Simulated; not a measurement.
# Ca2O6Mn2, r2SCAN: a self-consistent calculation at fixed positions

Program: an electronic-structure code (development build), plane waves with its own PAW datasets. The cell is a known structure type with other elements put in, at an estimated volume. It was generated, and needn't be a real material.

## Input

Lengths are in Å, energies in eV and positions fractional. Keys for the starting density, mixing and convergence are left out.

```yaml
crystal:
  lattice:
    - [0.0, 3.67082873, 3.67082873]
    - [3.67082873, 0.0, 3.67082873]
    - [3.67082873, 3.67082873, 0.0]
  atoms:
    - { symbol: Ca, position: [0.0, 0.0, 0.0] }
    - { symbol: O, position: [0.0, 0.0, 0.5] }
    - { symbol: O, position: [0.5, 0.5, 0.0] }
    - { symbol: O, position: [0.5, 0.0, 0.0] }
    - { symbol: O, position: [0.0, 0.5, 0.5] }
    - { symbol: O, position: [0.5, 0.0, 0.5] }
    - { symbol: O, position: [0.0, 0.5, 0.0] }
    - { symbol: Ca, position: [0.5, 0.5, 0.5] }
    - { symbol: Mn, position: [0.25, 0.25, 0.25] }
    - { symbol: Mn, position: [0.75, 0.75, 0.75] }
kpoints:
  mp_grid: { grid: [4, 4, 4], shift: [0.0, 0.0, 0.0] }
magnetization:
  spin_polarized: false
scf:
  occupations: { method: methfessel_paxton, width: 0.0829 }
  lower_state_search: "off"
hamiltonian:
  pseudopotentials: { kind: paw }
  xc: r2scan
basis:
  ecutwfc: 500
```

## Result

- Free energy: -14869.2670 eV per cell, -1486.9267 eV per atom (its zero depends on the PAW datasets)
- Energy extrapolated to zero smearing: -14869.2617 eV per cell
- Valence electrons: 86
- k-points at the start of the run: 8
- Spin: not polarised

Electrons near each atom are the smooth valence density's integral over a sphere (radii in Å: Ca 1.40, O 0.95, Mn 1.40). The spheres may overlap, only waves up to 11 Å⁻¹ are summed, and the values aren't ionic charges.

| Atom | Electrons |
|---|---|
| Ca 1 | 8.45 |
| O 2 | 5.81 |
| O 3 | 5.81 |
| O 4 | 5.81 |
| O 5 | 5.81 |
| O 6 | 5.81 |
| O 7 | 5.81 |
| Ca 8 | 8.45 |
| Mn 9 | 16.70 |
| Mn 10 | 16.70 |

Long-wave Fourier components of the smooth valence density, as its integral over the cell times exp(-iG·r), in electrons:

| h k l | d, Å | Re | Im |
|---|---|---|---|
| 0 1 1 | 3.671 | -19.7 | 0.00 |
| 1 0 1 | 3.671 | -19.7 | 0.00 |
| 1 1 0 | 3.671 | -19.7 | 0.00 |
| 0 1 -1 | 2.596 | 20.2 | 0.00 |
| 1 0 -1 | 2.596 | 20.2 | 0.00 |
| 1 1 2 | 2.596 | 20.2 | 0.00 |
| 1 2 1 | 2.596 | 20.2 | 0.00 |
| 1 -1 0 | 2.596 | 20.2 | 0.00 |
| 2 1 1 | 2.596 | 20.2 | 0.00 |
| 0 0 2 | 2.119 | 11.8 | 0.00 |
| 0 2 0 | 2.119 | 11.8 | 0.00 |
| 2 0 0 | 2.119 | 11.8 | 0.00 |
| 2 2 2 | 2.119 | 11.8 | 0.00 |
| 0 2 2 | 1.835 | 35.6 | 0.00 |

This state isn't known to be the ground state.
